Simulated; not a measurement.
# Na3H3Ca5Se5, PBE: a self-consistent calculation at fixed positions

Program: an electronic-structure code (development build), plane waves with its own PAW datasets. The cell is a stack of two films. It was generated, and needn't be a real material.

## Input

Lengths are in Å, energies in eV and positions fractional. Keys for the starting density, mixing and convergence are left out.

```yaml
crystal:
  lattice:
    - [3.700614, 0.011607, -0.01276]
    - [1.840255, -3.37781, -0.035802]
    - [-0.092643, 0.246663, 28.33871]
  atoms:
    - { symbol: Na, position: [0.773112, 0.308999, 0.020028] }
    - { symbol: Na, position: [0.247639, 0.593428, 0.102295] }
    - { symbol: Na, position: [0.45937, 0.957617, 0.19589] }
    - { symbol: H, position: [0.468401, 0.959162, 0.055549] }
    - { symbol: H, position: [0.847692, 0.297244, 0.145777] }
    - { symbol: H, position: [0.082854, 0.662067, 0.233951] }
    - { symbol: Ca, position: [0.768399, 0.216939, 0.356253] }
    - { symbol: Ca, position: [0.131463, 0.575731, 0.509678] }
    - { symbol: Ca, position: [0.423185, 0.981892, 0.665468] }
    - { symbol: Ca, position: [0.733228, 0.326392, 0.802664] }
    - { symbol: Ca, position: [0.133718, 0.632779, 0.944901] }
    - { symbol: Se, position: [0.040424, 0.673283, 0.278332] }
    - { symbol: Se, position: [0.468971, 0.881282, 0.445954] }
    - { symbol: Se, position: [0.776084, 0.243021, 0.576908] }
    - { symbol: Se, position: [0.15012, 0.610087, 0.734323] }
    - { symbol: Se, position: [0.405437, 0.967998, 0.875818] }
kpoints:
  mp_grid: { grid: [6, 5, 1], shift: [0.0, 0.0, 0.0] }
magnetization:
  spin_polarized: false
scf:
  occupations: { method: fermi_dirac }
  lower_state_search: "off"
hamiltonian:
  pseudopotentials: { kind: paw }
  xc: pbe
basis:
  ecutwfc: 420
```

## Result

- Free energy: -40948.3181 eV per cell, -2559.2699 eV per atom (its zero depends on the PAW datasets)
- Energy extrapolated to zero smearing: -40948.2542 eV per cell
- Valence electrons: 160
- k-points at the start of the run: 16
- Spin: not polarised

Electrons near each atom are the smooth valence density's integral over a sphere (radii in Å: Na 1.40, H 0.66, Ca 1.40, Se 1.40). The spheres may overlap, only waves up to 11 Å⁻¹ are summed, and the values aren't ionic charges.

| Atom | Electrons |
|---|---|
| Na 1 | 8.40 |
| Na 2 | 8.25 |
| Na 3 | 8.22 |
| H 4 | 0.60 |
| H 5 | 0.60 |
| H 6 | 0.93 |
| Ca 7 | 8.35 |
| Ca 8 | 8.53 |
| Ca 9 | 8.39 |
| Ca 10 | 8.47 |
| Ca 11 | 8.48 |
| Se 12 | 15.45 |
| Se 13 | 15.04 |
| Se 14 | 15.02 |
| Se 15 | 15.17 |
| Se 16 | 15.11 |

Long-wave Fourier components of the smooth valence density, as its integral over the cell times exp(-iG·r), in electrons:

| h k l | d, Å | Re | Im |
|---|---|---|---|
| 0 0 1 | 28.335 | -10.0 | 10.5 |
| 0 0 2 | 14.168 | -2.54 | 8.97 |
| 0 0 3 | 9.445 | -5.97 | 5.64 |
| 0 0 4 | 7.084 | 10.1 | -2.14 |
| 0 0 5 | 5.667 | -12.4 | -4.34 |
| 0 0 6 | 4.723 | -16.5 | -2.56 |
| 0 0 7 | 4.048 | 22.1 | -13.7 |
| 0 0 8 | 3.542 | -2.19 | 7.80 |
| 0 1 0 | 3.383 | -0.23 | 12.2 |
| 0 1 -1 | 3.366 | -16.5 | 2.60 |
| 0 1 1 | 3.352 | 4.54 | 1.26 |
| 0 1 -2 | 3.304 | 12.3 | -22.8 |
| 0 1 2 | 3.278 | -5.93 | -2.33 |
| 1 0 0 | 3.255 | -3.64 | -10.9 |

This state isn't known to be the ground state.
